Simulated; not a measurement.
# Cs2O6N2, PBE: a self-consistent calculation at fixed positions

Program: an electronic-structure code (development build), plane waves with its own PAW datasets. The cell is a known structure type with other elements put in, at an estimated volume. It was generated, and needn't be a real material.

## Input

Lengths are in Å, energies in eV and positions fractional. Keys for the starting density, mixing and convergence are left out.

```yaml
crystal:
  lattice:
    - [5.795842, 0.0, 0.0]
    - [0.0, 5.298792, 0.0]
    - [0.0, 0.0, 4.907084]
  atoms:
    - { symbol: Cs, position: [0.0, 0.5, 0.6] }
    - { symbol: Cs, position: [0.5, 0.0, 0.4] }
    - { symbol: O, position: [0.0, 0.0, 0.26] }
    - { symbol: O, position: [0.5, 0.5, 0.74] }
    - { symbol: O, position: [0.19, 0.0, 0.87] }
    - { symbol: O, position: [0.81, 0.0, 0.87] }
    - { symbol: O, position: [0.69, 0.5, 0.13] }
    - { symbol: O, position: [0.31, 0.5, 0.13] }
    - { symbol: "N", position: [0.0, 0.0, 0.0] }
    - { symbol: "N", position: [0.5, 0.5, 0.0] }
kpoints:
  mp_grid: { grid: [3, 4, 4], shift: [0.5, 0.0, 0.0] }
magnetization:
  spin_polarized: false
scf:
  occupations: { method: fermi_dirac, width: 0.083 }
  lower_state_search: "off"
hamiltonian:
  pseudopotentials: { kind: paw }
  xc: pbe
basis:
  ecutwfc: 420
```

## Result

- Free energy: -15508.7024 eV per cell, -1550.8702 eV per atom (its zero depends on the PAW datasets)
- Energy extrapolated to zero smearing: -15508.7024 eV per cell
- Valence electrons: 64
- k-points at the start of the run: 18
- Spin: not polarised

Electrons near each atom are the smooth valence density's integral over a sphere (radii in Å: Cs 1.40, O 0.95, N 1.02). The spheres may overlap, only waves up to 11 Å⁻¹ are summed, and the values aren't ionic charges.

| Atom | Electrons |
|---|---|
| Cs 1 | 6.74 |
| Cs 2 | 6.74 |
| O 3 | 5.93 |
| O 4 | 5.93 |
| O 5 | 5.93 |
| O 6 | 5.93 |
| O 7 | 5.93 |
| O 8 | 5.93 |
| N 9 | 6.54 |
| N 10 | 6.54 |

Long-wave Fourier components of the smooth valence density, as its integral over the cell times exp(-iG·r), in electrons:

| h k l | d, Å | Re | Im |
|---|---|---|---|
| 0 0 1 | 4.907 | 12.6 | 0.00 |
| 1 1 0 | 3.911 | 15.4 | 0.00 |
| 1 -1 0 | 3.911 | 15.4 | 0.00 |
| 1 0 1 | 3.745 | 0.00 | 0.55 |
| 1 0 -1 | 3.745 | 0.00 | -0.55 |
| 0 1 1 | 3.600 | 0.00 | -0.39 |
| 0 1 -1 | 3.600 | 0.00 | 0.39 |
| 1 1 1 | 3.058 | 14.8 | 0.00 |
| 1 1 -1 | 3.058 | 14.8 | 0.00 |
| 1 -1 1 | 3.058 | 14.8 | 0.00 |
| 1 -1 -1 | 3.058 | 14.8 | 0.00 |
| 2 0 0 | 2.898 | 6.94 | 0.00 |
| 0 2 0 | 2.649 | 34.0 | 0.00 |
| 2 0 1 | 2.495 | -6.43 | 0.00 |

This state isn't known to be the ground state.
